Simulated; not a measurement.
# BaCu2As2, PBEsol: a self-consistent calculation at fixed positions

Program: an electronic-structure code (development build), plane waves with its own PAW datasets. The cell is a known structure type with other elements put in, at an estimated volume. It was generated, and needn't be a real material.

## Input

Lengths are in Å, energies in eV and positions fractional. Keys for the starting density, mixing and convergence are left out.

```yaml
crystal:
  lattice:
    - [2.204886, 3.818975, 0.0]
    - [-2.204886, 3.818975, 0.0]
    - [0.0, 0.0, 7.244627]
  atoms:
    - { symbol: Ba, position: [0.0, 0.0, 0.0] }
    - { symbol: Cu, position: [0.3333, 0.3334, 0.6342] }
    - { symbol: Cu, position: [0.6667, 0.6666, 0.3658] }
    - { symbol: As, position: [0.3333, 0.3334, 0.2507] }
    - { symbol: As, position: [0.6667, 0.6666, 0.7493] }
kpoints:
  mp_grid: { grid: [5, 5, 3], shift: [0.0, 0.0, 0.5] }
magnetization:
  spin_polarized: false
scf:
  occupations: { method: fermi_dirac }
  lower_state_search: "off"
hamiltonian:
  pseudopotentials: { kind: paw }
  xc: pbesol
basis:
  ecutwfc: 420
```

## Result

- Free energy: -28666.8161 eV per cell, -5733.3632 eV per atom (its zero depends on the PAW datasets)
- Energy extrapolated to zero smearing: -28666.7470 eV per cell
- Valence electrons: 78
- k-points at the start of the run: 24
- Spin: not polarised

Electrons near each atom are the smooth valence density's integral over a sphere (radii in Å: Ba 1.40, Cu 1.40, As 1.40). The spheres may overlap, only waves up to 11 Å⁻¹ are summed, and the values aren't ionic charges.

| Atom | Electrons |
|---|---|
| Ba 1 | 7.47 |
| Cu 2 | 18.21 |
| Cu 3 | 18.21 |
| As 4 | 13.93 |
| As 5 | 13.93 |

Long-wave Fourier components of the smooth valence density, as its integral over the cell times exp(-iG·r), in electrons:

| h k l | d, Å | Re | Im |
|---|---|---|---|
| 0 0 1 | 7.245 | -16.0 | 0.00 |
| 1 1 0 | 3.819 | -22.5 | 0.00 |
| 1 0 0 | 3.819 | -22.5 | 0.00 |
| 0 1 0 | 3.819 | -22.5 | 0.00 |
| 0 0 2 | 3.622 | -21.4 | 0.00 |
| 1 1 1 | 3.378 | 13.3 | 0.00 |
| 1 1 -1 | 3.378 | 15.3 | 0.00 |
| 1 0 1 | 3.378 | 15.3 | 0.00 |
| 1 0 -1 | 3.378 | 13.3 | 0.00 |
| 0 1 1 | 3.378 | 15.3 | 0.00 |
| 0 1 -1 | 3.378 | 13.3 | 0.00 |
| 1 1 2 | 2.628 | 36.6 | 0.00 |
| 1 1 -2 | 2.628 | -9.99 | 0.00 |
| 1 0 2 | 2.628 | -9.99 | 0.00 |

This state isn't known to be the ground state.
